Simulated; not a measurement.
# Pt2C6Pb, PBEsol with spin-orbit coupling: a self-consistent calculation at fixed positions

Program: an electronic-structure code (development build), plane waves with its own PAW datasets. The cell is a known structure type with other elements put in, at an estimated volume. It was generated, and needn't be a real material.

## Input

Lengths are in Å, energies in eV and positions fractional. Keys for the starting density, mixing and convergence are left out.

```yaml
crystal:
  lattice:
    - [0.0, 3.659755, 3.659755]
    - [3.659755, 0.0, 3.659755]
    - [3.659755, 3.659755, 0.0]
  atoms:
    - { symbol: Pt, position: [0.25, 0.25, 0.25] }
    - { symbol: Pt, position: [0.75, 0.75, 0.75] }
    - { symbol: C, position: [0.76, 0.24, 0.24] }
    - { symbol: C, position: [0.24, 0.76, 0.24] }
    - { symbol: C, position: [0.24, 0.76, 0.76] }
    - { symbol: C, position: [0.76, 0.24, 0.76] }
    - { symbol: C, position: [0.24, 0.24, 0.76] }
    - { symbol: C, position: [0.76, 0.76, 0.24] }
    - { symbol: Pb, position: [0.0, 0.0, 0.0] }
kpoints:
  mp_grid: { grid: [4, 4, 4], shift: [0.0, 0.0, 0.0] }
magnetization:
  noncollinear: true
  spin_orbit: true
scf:
  occupations: { method: fermi_dirac }
hamiltonian:
  pseudopotentials: { kind: paw_fr }
  xc: pbesol
total_charge: 2
basis:
  ecutwfc: 420
```

## Result

- Free energy: -38090.2529 eV per cell, -4232.2503 eV per atom (its zero depends on the PAW datasets)
- Energy extrapolated to zero smearing: -38090.2136 eV per cell
- Valence electrons: 72
- k-points at the start of the run: 8
- Spin: spinor wavefunctions, with every site's spin moment under 0.01 μB

Electrons near each atom are the smooth valence density's integral over a sphere (radii in Å: Pt 1.40, C 1.06, Pb 1.40). The spheres may overlap, only waves up to 11 Å⁻¹ are summed, and the values aren't ionic charges.

| Atom | Electrons |
|---|---|
| Pt 1 | 16.43 |
| Pt 2 | 16.43 |
| C 3 | 3.60 |
| C 4 | 3.60 |
| C 5 | 3.60 |
| C 6 | 3.60 |
| C 7 | 3.60 |
| C 8 | 3.60 |
| Pb 9 | 15.31 |

Long-wave Fourier components of the smooth valence density, as its integral over the cell times exp(-iG·r), in electrons:

| h k l | d, Å | Re | Im |
|---|---|---|---|
| 0 0 1 | 4.226 | 10.8 | 0.00 |
| 0 1 0 | 4.226 | 10.8 | 0.00 |
| 1 0 0 | 4.226 | 10.8 | 0.00 |
| 1 1 1 | 4.226 | 10.8 | 0.00 |
| 0 1 1 | 3.660 | -10.8 | 0.00 |
| 1 0 1 | 3.660 | -10.8 | 0.00 |
| 1 1 0 | 3.660 | -10.8 | 0.00 |
| 0 1 -1 | 2.588 | 21.0 | 0.00 |
| 1 0 -1 | 2.588 | 21.0 | 0.00 |
| 1 1 2 | 2.588 | 21.0 | 0.00 |
| 1 -1 0 | 2.588 | 21.0 | 0.00 |
| 1 2 1 | 2.588 | 21.0 | 0.00 |
| 2 1 1 | 2.588 | 21.0 | 0.00 |
| 0 1 2 | 2.207 | 4.81 | 0.00 |

This state isn't known to be the ground state.
